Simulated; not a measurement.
# P2Bi4, r2SCAN: a self-consistent calculation at fixed positions

Program: an electronic-structure code (development build), plane waves with its own PAW datasets. The cell is a known structure type with other elements put in, then strained and with its atoms displaced. It was generated, and needn't be a real material.

## Input

Lengths are in Å, energies in eV and positions fractional. Keys for the starting density, mixing and convergence are left out.

```yaml
crystal:
  lattice:
    - [4.029328, 0.146322, -0.088041]
    - [1.138327, 6.668538, 0.047608]
    - [1.736914, 0.989377, 6.581916]
  atoms:
    - { symbol: P, position: [0.594647, 0.155486, 0.943873] }
    - { symbol: P, position: [0.355943, 0.884278, 0.02723] }
    - { symbol: Bi, position: [0.425694, 0.226256, 0.635222] }
    - { symbol: Bi, position: [0.562419, 0.777432, 0.343051] }
    - { symbol: Bi, position: [0.125082, 0.277072, 0.208529] }
    - { symbol: Bi, position: [0.809894, 0.680462, 0.828479] }
kpoints:
  mp_grid: { grid: [5, 3, 3], shift: [0.0, 0.5, 0.5] }
magnetization:
  spin_polarized: false
scf:
  occupations: { method: methfessel_paxton, width: 0.0823 }
  lower_state_search: "off"
hamiltonian:
  pseudopotentials: { kind: paw }
  xc: r2scan
basis:
  ecutwfc: 500
```

## Result

- Free energy: -51157.7698 eV per cell, -8526.2950 eV per atom (its zero depends on the PAW datasets)
- Energy extrapolated to zero smearing: -51157.7694 eV per cell
- Valence electrons: 70
- k-points at the start of the run: 23
- Spin: not polarised

Electrons near each atom are the smooth valence density's integral over a sphere (radii in Å: P 1.39, Bi 1.40). The spheres may overlap, only waves up to 11 Å⁻¹ are summed, and the values aren't ionic charges.

| Atom | Electrons |
|---|---|
| P 1 | 4.96 |
| P 2 | 4.93 |
| Bi 3 | 12.91 |
| Bi 4 | 12.81 |
| Bi 5 | 12.83 |
| Bi 6 | 12.86 |

Long-wave Fourier components of the smooth valence density, as its integral over the cell times exp(-iG·r), in electrons:

| h k l | d, Å | Re | Im |
|---|---|---|---|
| 0 0 1 | 6.608 | 1.57 | -1.43 |
| 0 1 0 | 6.548 | 1.76 | -1.71 |
| 0 1 1 | 5.045 | -1.44 | 0.31 |
| 0 1 -1 | 4.337 | -0.04 | 5.02 |
| 1 0 0 | 3.864 | -11.2 | 0.93 |
| 1 0 1 | 3.682 | 1.52 | -0.26 |
| 1 1 1 | 3.603 | -18.2 | -3.23 |
| 1 1 0 | 3.600 | -27.2 | -6.18 |
| 0 0 2 | 3.304 | -13.0 | 2.98 |
| 0 2 0 | 3.274 | -30.4 | -3.20 |
| 0 1 2 | 3.146 | -19.7 | -1.18 |
| 0 2 1 | 3.126 | 17.8 | 1.10 |
| 1 -1 0 | 3.109 | 11.0 | -0.13 |
| 1 0 -1 | 3.071 | 16.5 | 4.75 |

This state isn't known to be the ground state.
